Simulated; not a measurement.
# RhF6O2, a composed functional: a self-consistent calculation at fixed positions

Program: an electronic-structure code (development build), plane waves with its own PAW datasets. The cell is strained, with displaced atoms. It was generated, and needn't be a real material.

## Input

Lengths are in Å, energies in eV and positions fractional. Keys for the starting density, mixing and convergence are left out.

```yaml
crystal:
  lattice:
    - [4.945791, -0.011029, 0.015908]
    - [1.044931, 4.921367, -0.019692]
    - [0.043597, 0.982131, 4.844039]
  atoms:
    - { symbol: Rh, position: [0.017484, 0.999533, 0.994847] }
    - { symbol: F, position: [0.101541, 0.243801, 0.673623] }
    - { symbol: F, position: [0.912126, 0.771142, 0.303748] }
    - { symbol: O, position: [0.545931, 0.585772, 0.574958] }
    - { symbol: O, position: [0.460899, 0.451258, 0.448996] }
    - { symbol: F, position: [0.230938, 0.685379, 0.883275] }
    - { symbol: F, position: [0.786727, 0.304022, 0.091346] }
    - { symbol: F, position: [0.293511, 0.04479, 0.198816] }
    - { symbol: F, position: [0.71339, 0.955291, 0.811295] }
kpoints:
  mp_grid: { grid: [4, 4, 4], shift: [0.0, 0.0, 0.0] }
magnetization:
  spin_polarized: false
scf:
  occupations: { method: tetrahedron }
  lower_state_search: "off"
hamiltonian:
  pseudopotentials: { kind: paw }
  xc: { exchange: { rpw86: 0.87, pbe: 0.13 }, correlation: lda }
total_charge: 1
basis:
  ecutwfc: 420
```

## Result

- Free energy: -12581.5791 eV per cell, -1397.9532 eV per atom (its zero depends on the PAW datasets)
- Valence electrons: 70
- k-points at the start of the run: 36
- Spin: not polarised

Electrons near each atom are the smooth valence density's integral over a sphere (radii in Å: Rh 1.40, F 0.96, O 0.95). The spheres may overlap, only waves up to 11 Å⁻¹ are summed, and the values aren't ionic charges.

| Atom | Electrons |
|---|---|
| Rh 1 | 17.34 |
| F 2 | 6.57 |
| F 3 | 6.60 |
| O 4 | 5.91 |
| O 5 | 5.92 |
| F 6 | 6.59 |
| F 7 | 6.60 |
| F 8 | 6.64 |
| F 9 | 6.61 |

Long-wave Fourier components of the smooth valence density, as its integral over the cell times exp(-iG·r), in electrons:

| h k l | d, Å | Re | Im |
|---|---|---|---|
| 0 0 1 | 4.848 | 13.6 | 1.44 |
| 1 0 0 | 4.838 | 13.2 | -1.73 |
| 0 1 0 | 4.830 | 13.0 | 0.88 |
| 1 1 0 | 3.839 | 17.2 | -1.80 |
| 0 1 1 | 3.812 | 19.3 | -1.67 |
| 1 0 -1 | 3.476 | 14.5 | 0.79 |
| 1 0 1 | 3.376 | 17.1 | -0.64 |
| 1 1 1 | 3.223 | 11.2 | 0.60 |
| 0 1 -1 | 3.131 | 18.1 | 0.63 |
| 1 -1 0 | 3.111 | 15.1 | 0.57 |
| 1 1 -1 | 2.834 | 12.8 | -0.85 |
| 1 -1 -1 | 2.808 | 10.9 | -1.59 |
| 1 -1 1 | 2.462 | -24.7 | -0.96 |
| 0 0 2 | 2.424 | 2.13 | -0.24 |

This state isn't known to be the ground state.
